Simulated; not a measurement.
# Tl4FeSe7, a composed functional: a self-consistent calculation at fixed positions

Program: an electronic-structure code (development build), plane waves with its own PAW datasets. The cell is a known structure type with other elements put in, at an estimated volume. It was generated, and needn't be a real material.

## Input

Lengths are in Å, energies in eV and positions fractional. Keys for the starting density, mixing and convergence are left out.

```yaml
crystal:
  lattice:
    - [0.0, 4.07880662, 0.0]
    - [6.55913363, -2.03940281, 0.0]
    - [3.01784642, 0.0, -11.77079817]
  atoms:
    - { symbol: Tl, position: [0.12117, 0.24234, 0.07517] }
    - { symbol: Tl, position: [0.87883, 0.75766, 0.92483] }
    - { symbol: Tl, position: [0.32044, 0.64088, 0.33851] }
    - { symbol: Tl, position: [0.67956, 0.35912, 0.66149] }
    - { symbol: Fe, position: [0.0, 0.0, 0.5] }
    - { symbol: Se, position: [0.9703, 0.9406, 0.3067] }
    - { symbol: Se, position: [0.0297, 0.0594, 0.6933] }
    - { symbol: Se, position: [0.2552, 0.5104, 0.8564] }
    - { symbol: Se, position: [0.7448, 0.4896, 0.1436] }
    - { symbol: Se, position: [0.3536, 0.7072, 0.5475] }
    - { symbol: Se, position: [0.6464, 0.2928, 0.4525] }
    - { symbol: Se, position: [0.5, 0.0, 0.0] }
kpoints:
  mp_grid: { grid: [5, 3, 2], shift: [0.5, 0.0, 0.0] }
magnetization:
  spin_polarized: false
scf:
  occupations: { method: fermi_dirac }
  lower_state_search: "off"
hamiltonian:
  pseudopotentials: { kind: paw }
  xc: { exchange: { pbe: 0.28, b88: 0.72 }, correlation: lyp }
basis:
  ecutwfc: 420
```

## Result

- Free energy: -88664.9936 eV per cell, -7388.7495 eV per atom (its zero depends on the PAW datasets)
- Energy extrapolated to zero smearing: -88664.8485 eV per cell
- Valence electrons: 180
- k-points at the start of the run: 16
- Spin: not polarised

Electrons near each atom are the smooth valence density's integral over a sphere (radii in Å: Tl 1.40, Fe 1.40, Se 1.40). The spheres may overlap, only waves up to 11 Å⁻¹ are summed, and the values aren't ionic charges.

| Atom | Electrons |
|---|---|
| Tl 1 | 11.21 |
| Tl 2 | 11.21 |
| Tl 3 | 11.24 |
| Tl 4 | 11.24 |
| Fe 5 | 15.29 |
| Se 6 | 14.94 |
| Se 7 | 14.94 |
| Se 8 | 14.87 |
| Se 9 | 14.87 |
| Se 10 | 14.89 |
| Se 11 | 14.89 |
| Se 12 | 14.90 |

Long-wave Fourier components of the smooth valence density, as its integral over the cell times exp(-iG·r), in electrons:

| h k l | d, Å | Re | Im |
|---|---|---|---|
| 0 0 1 | 11.771 | -12.3 | 0.00 |
| 0 1 0 | 6.354 | 6.66 | 0.00 |
| 0 1 1 | 6.281 | -7.19 | 0.00 |
| 0 0 2 | 5.885 | 27.1 | 0.00 |
| 0 1 -1 | 5.088 | -15.9 | 0.00 |
| 0 1 2 | 4.978 | -8.56 | 0.00 |
| 0 0 3 | 3.924 | 3.14 | 0.00 |
| 1 -1 0 | 3.884 | 13.9 | 0.00 |
| 1 0 0 | 3.884 | 13.9 | 0.00 |
| 0 1 -2 | 3.865 | 33.2 | 0.00 |
| 0 1 3 | 3.785 | -3.20 | 0.00 |
| 1 -1 -1 | 3.774 | 6.09 | 0.00 |
| 1 0 1 | 3.774 | 6.09 | 0.00 |
| 1 -1 1 | 3.607 | -16.4 | 0.00 |

This state isn't known to be the ground state.
